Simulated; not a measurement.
# Na2Mn2Cl6, a composed functional: a self-consistent calculation at fixed positions

Program: an electronic-structure code (development build), plane waves with its own PAW datasets. The cell is a slab in vacuum. It was generated, and needn't be a real material.

## Input

Lengths are in Å, energies in eV and positions fractional. Keys for the starting density, mixing and convergence are left out.

```yaml
crystal:
  lattice:
    - [7.096771, 0.0, 0.0]
    - [-2.928204, 5.763281, 0.0]
    - [0.0, 0.0, 21.57657753]
  atoms:
    - { symbol: Na, position: [0.604125, 0.916366, 0.53731345], spin: 0.0 }
    - { symbol: Na, position: [0.79957, 0.515579, 0.6060543], spin: 0.0 }
    - { symbol: Mn, position: [0.142806, 0.179831, 0.48978682], spin: 4.5 }
    - { symbol: Mn, position: [0.01243, 0.600213, 0.40994216], spin: 4.5 }
    - { symbol: Cl, position: [0.42522, 0.185254, 0.55569889], spin: 0.0 }
    - { symbol: Cl, position: [0.245547, 0.052948, 0.3939457], spin: 0.0 }
    - { symbol: Cl, position: [0.321524, 0.595555, 0.46015916], spin: 0.0 }
    - { symbol: Cl, position: [0.977661, 0.229405, 0.58995875], spin: 0.0 }
    - { symbol: Cl, position: [0.897886, 0.744116, 0.50076125], spin: 0.0 }
    - { symbol: Cl, position: [0.811626, 0.184363, 0.43532829], spin: 0.0 }
kpoints:
  mp_grid: { grid: [3, 3, 1], shift: [0.0, 0.0, 0.0] }
magnetization:
  spin_polarized: true
scf:
  occupations: { method: methfessel_paxton, width: 0.0654 }
hamiltonian:
  pseudopotentials: { kind: paw }
  xc: { exchange: r2scan, correlation: pbesol }
efield:
  axis: 3
  dipole_correction: true
  amplitude: 0.091
basis:
  ecutwfc: 500
```

## Result

- Free energy: -17332.1524 eV per cell, -1733.2152 eV per atom (its zero depends on the PAW datasets)
- Energy extrapolated to zero smearing: -17332.1524 eV per cell
- Valence electrons: 90
- k-points at the start of the run: 5
- Spin: collinear
- Total spin moment of the cell: about 10.0 μB

Electrons near each atom are the smooth valence density's integral over a sphere (radii in Å: Na 1.40, Mn 1.40, Cl 1.28). The spheres may overlap, only waves up to 11 Å⁻¹ are summed, and the values aren't ionic charges. The spin moments are the program's own, from other spheres that don't overlap.

| Atom | Electrons | Spin moment, μB |
|---|---|---|
| Na 1 | 8.26 | 0.00 |
| Na 2 | 8.19 | 0.00 |
| Mn 3 | 13.89 | 4.42 |
| Mn 4 | 13.70 | 4.44 |
| Cl 5 | 6.30 | 0.03 |
| Cl 6 | 6.25 | 0.04 |
| Cl 7 | 6.30 | 0.07 |
| Cl 8 | 6.28 | 0.03 |
| Cl 9 | 6.32 | 0.06 |
| Cl 10 | 6.27 | 0.04 |

Long-wave Fourier components of the smooth valence density, as its integral over the cell times exp(-iG·r), in electrons:

| h k l | d, Å | Re | Im |
|---|---|---|---|
| 0 0 1 | 21.577 | -80.9 | -4.04 |
| 0 0 2 | 10.788 | 57.0 | 6.73 |
| 0 0 3 | 7.192 | -27.6 | -7.38 |
| 1 0 0 | 6.327 | 22.9 | -3.32 |
| 1 0 1 | 6.071 | -29.0 | -2.67 |
| 1 0 -1 | 6.071 | -10.2 | 10.1 |
| 0 1 0 | 5.763 | 0.35 | -9.29 |
| 1 -1 0 | 5.750 | -2.33 | -4.40 |
| 0 1 1 | 5.568 | 2.72 | 8.48 |
| 0 1 -1 | 5.568 | -6.29 | 8.51 |
| 1 -1 1 | 5.556 | -1.48 | 5.80 |
| 1 -1 -1 | 5.556 | 2.17 | -2.06 |
| 1 0 2 | 5.458 | 25.9 | 6.81 |
| 1 0 -2 | 5.458 | -3.89 | -16.4 |

This state isn't known to be the ground state.
